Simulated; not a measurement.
# LuRu, PBE: a self-consistent calculation at fixed positions

Program: an electronic-structure code (development build), plane waves with its own PAW datasets. The system is an isolated atom, molecule or cluster in a periodic box.

## Input

Lengths are in Å, energies in eV and positions fractional. Keys for the starting density, mixing and convergence are left out.

```yaml
crystal:
  lattice:
    - [12.465193, 0.0, 0.0]
    - [0.0, 12.0555, 0.0]
    - [0.0, 0.0, 11.874803]
  atoms:
    - { symbol: Lu, position: [0.336058, 0.897602, 0.778013] }
    - { symbol: Ru, position: [0.222629, 0.672115, 0.667454] }
kpoints:
  mp_grid: { grid: [1, 1, 1], shift: [0.0, 0.0, 0.0] }
magnetization:
  spin_polarized: false
scf:
  occupations: { method: gaussian, width: 0.0332 }
  lower_state_search: "off"
hamiltonian:
  pseudopotentials: { kind: paw }
  xc: pbe
basis:
  ecutwfc: 420
```

## Result

- Free energy: -20600.7284 eV per cell, -10300.3642 eV per atom (its zero depends on the PAW datasets)
- Energy extrapolated to zero smearing: -20600.7096 eV per cell
- Valence electrons: 41
- k-points at the start of the run: 1
- Spin: not polarised

Electrons near each atom are the smooth valence density's integral over a sphere (radii in Å: Lu 1.40, Ru 1.40). The spheres may overlap, only waves up to 11 Å⁻¹ are summed, and the values aren't ionic charges.

| Atom | Electrons |
|---|---|
| Lu 1 | 22.59 |
| Ru 2 | 14.64 |

Long-wave Fourier components of the smooth valence density, as its integral over the cell times exp(-iG·r), in electrons:

| h k l | d, Å | Re | Im |
|---|---|---|---|
| 1 0 0 | 12.465 | -9.73 | -36.1 |
| 0 1 0 | 12.056 | 11.9 | 28.2 |
| 0 0 1 | 11.875 | -3.52 | 37.2 |
| 1 1 0 | 8.666 | 14.4 | -14.1 |
| 1 -1 0 | 8.666 | -36.0 | -4.10 |
| 1 0 1 | 8.598 | 29.3 | -5.75 |
| 1 0 -1 | 8.598 | -36.0 | 13.4 |
| 0 1 1 | 8.460 | -18.6 | 8.15 |
| 0 1 -1 | 8.460 | 32.1 | -16.3 |
| 1 1 1 | 7.000 | 9.32 | 4.11 |
| 1 1 -1 | 7.000 | -19.8 | -20.7 |
| 1 -1 1 | 7.000 | 7.65 | -36.5 |
| 1 -1 -1 | 7.000 | -1.29 | 29.0 |
| 2 0 0 | 6.233 | -23.9 | 14.8 |

This state isn't known to be the ground state.
